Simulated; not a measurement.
# Ca3V2O8, r2SCAN: a self-consistent calculation at fixed positions

Program: an electronic-structure code (development build), plane waves with its own PAW datasets. The cell matches entry 9014364 of the Crystallography Open Database, at 0.996 times its volume per atom.

## Input

Lengths are in Å, energies in eV and positions fractional. Keys for the starting density, mixing and convergence are left out.

```yaml
crystal:
  lattice:
    - [4.82908755, 2.71263751, 0.0]
    - [4.82908755, -2.71263751, 0.0]
    - [3.20027474, 0.0, -6.29474546]
  atoms:
    - { symbol: Ca, position: [0.0, 0.0, 0.0] }
    - { symbol: Ca, position: [0.7997, 0.7997, 0.5998] }
    - { symbol: Ca, position: [0.2003, 0.2003, 0.4002] }
    - { symbol: V, position: [0.5926, 0.5926, 0.218] }
    - { symbol: V, position: [0.4074, 0.4074, 0.782] }
    - { symbol: O, position: [0.734, 0.734, 0.293] }
    - { symbol: O, position: [0.266, 0.266, 0.707] }
    - { symbol: O, position: [0.674, 0.674, 0.958] }
    - { symbol: O, position: [0.326, 0.326, 0.042] }
    - { symbol: O, position: [0.7867, 0.2487, 0.6942] }
    - { symbol: O, position: [0.7513, 0.2133, 0.3058] }
    - { symbol: O, position: [0.2133, 0.7513, 0.3058] }
    - { symbol: O, position: [0.2487, 0.7867, 0.6942] }
kpoints:
  mp_grid: { grid: [4, 4, 3], shift: [0.5, 0.5, 0.5] }
magnetization:
  spin_polarized: true
scf:
  occupations: { method: fermi_dirac }
hamiltonian:
  pseudopotentials: { kind: paw }
  xc: r2scan
basis:
  ecutwfc: 500
```

## Result

- Free energy: -15866.6319 eV per cell, -1220.5101 eV per atom (its zero depends on the PAW datasets)
- Energy extrapolated to zero smearing: -15866.6319 eV per cell
- Valence electrons: 104
- k-points at the start of the run: 16
- Spin: collinear, with every site's spin moment under 0.01 μB

Electrons near each atom are the smooth valence density's integral over a sphere (radii in Å: Ca 1.40, V 1.40, O 0.95). The spheres may overlap, only waves up to 11 Å⁻¹ are summed, and the values aren't ionic charges.

| Atom | Electrons |
|---|---|
| Ca 1 | 8.41 |
| Ca 2 | 8.45 |
| Ca 3 | 8.45 |
| V 4 | 15.07 |
| V 5 | 15.07 |
| O 6 | 5.79 |
| O 7 | 5.79 |
| O 8 | 5.80 |
| O 9 | 5.80 |
| O 10 | 5.75 |
| O 11 | 5.75 |
| O 12 | 5.75 |
| O 13 | 5.75 |

Long-wave Fourier components of the smooth valence density, as its integral over the cell times exp(-iG·r), in electrons:

| h k l | d, Å | Re | Im |
|---|---|---|---|
| 0 0 1 | 6.295 | -0.53 | 0.00 |
| 1 1 1 | 4.675 | -10.6 | 0.00 |
| 0 1 0 | 4.590 | -8.68 | 0.00 |
| 1 0 0 | 4.590 | -8.68 | 0.00 |
| 1 1 0 | 4.305 | 7.76 | 0.00 |
| 0 1 1 | 4.227 | 5.71 | 0.00 |
| 1 0 1 | 4.227 | 5.71 | 0.00 |
| 1 1 2 | 3.371 | -11.8 | 0.00 |
| 0 1 -1 | 3.344 | -14.6 | 0.00 |
| 1 0 -1 | 3.344 | -14.6 | 0.00 |
| 0 0 2 | 3.147 | -20.4 | 0.00 |
| 1 1 -1 | 2.979 | 19.9 | 0.00 |
| 0 1 2 | 2.949 | 19.2 | 0.00 |
| 1 0 2 | 2.949 | 19.2 | 0.00 |

This state isn't known to be the ground state.
